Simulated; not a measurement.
# HgCd3, r2SCAN: a self-consistent calculation at fixed positions

Program: an electronic-structure code (development build), plane waves with its own PAW datasets. The cell is a known structure type with other elements put in, then strained and with its atoms displaced. It was generated, and needn't be a real material.

## Input

Lengths are in Å, energies in eV and positions fractional. Keys for the starting density, mixing and convergence are left out.

```yaml
crystal:
  lattice:
    - [4.473184, 0.107713, -0.048372]
    - [0.107713, 4.635292, 0.126401]
    - [-0.048372, 0.126401, 4.683151]
  atoms:
    - { symbol: Hg, position: [0.985168, 0.993158, 0.993156] }
    - { symbol: Cd, position: [0.007348, 0.498776, 0.488923] }
    - { symbol: Cd, position: [0.522244, 0.999666, 0.504068] }
    - { symbol: Cd, position: [0.517175, 0.503311, 0.005911] }
kpoints:
  mp_grid: { grid: [4, 4, 4], shift: [0.0, 0.0, 0.0] }
magnetization:
  spin_polarized: false
scf:
  occupations: { method: fermi_dirac, width: 0.089 }
  lower_state_search: "off"
hamiltonian:
  pseudopotentials: { kind: paw }
  xc: r2scan
basis:
  ecutwfc: 500
```

## Result

- Free energy: -38632.1278 eV per cell, -9658.0320 eV per atom (its zero depends on the PAW datasets)
- Energy extrapolated to zero smearing: -38632.1061 eV per cell
- Valence electrons: 80
- k-points at the start of the run: 36
- Spin: not polarised

Electrons near each atom are the smooth valence density's integral over a sphere (radii in Å: Hg 1.40, Cd 1.40). The spheres may overlap, only waves up to 11 Å⁻¹ are summed, and the values aren't ionic charges.

| Atom | Electrons |
|---|---|
| Hg 1 | 18.55 |
| Cd 2 | 18.63 |
| Cd 3 | 18.63 |
| Cd 4 | 18.63 |

Long-wave Fourier components of the smooth valence density, as its integral over the cell times exp(-iG·r), in electrons:

| h k l | d, Å | Re | Im |
|---|---|---|---|
| 0 0 1 | 4.677 | -0.41 | -0.66 |
| 0 1 0 | 4.626 | -0.45 | 0.95 |
| 1 0 0 | 4.469 | -0.30 | 4.78 |
| 0 1 1 | 3.383 | -0.83 | 3.49 |
| 1 1 0 | 3.294 | -0.90 | 2.51 |
| 1 0 -1 | 3.269 | -0.79 | 1.70 |
| 0 1 -1 | 3.202 | -0.84 | -1.49 |
| 1 0 1 | 3.194 | -1.00 | 1.18 |
| 1 -1 0 | 3.139 | -0.77 | 2.15 |
| 1 1 1 | 2.722 | 48.5 | -1.68 |
| 1 -1 -1 | 2.674 | 48.1 | -3.49 |
| 1 1 -1 | 2.666 | 47.9 | -2.80 |
| 1 -1 1 | 2.544 | 45.9 | -2.27 |
| 0 0 2 | 2.338 | 42.4 | 0.98 |

This state isn't known to be the ground state.
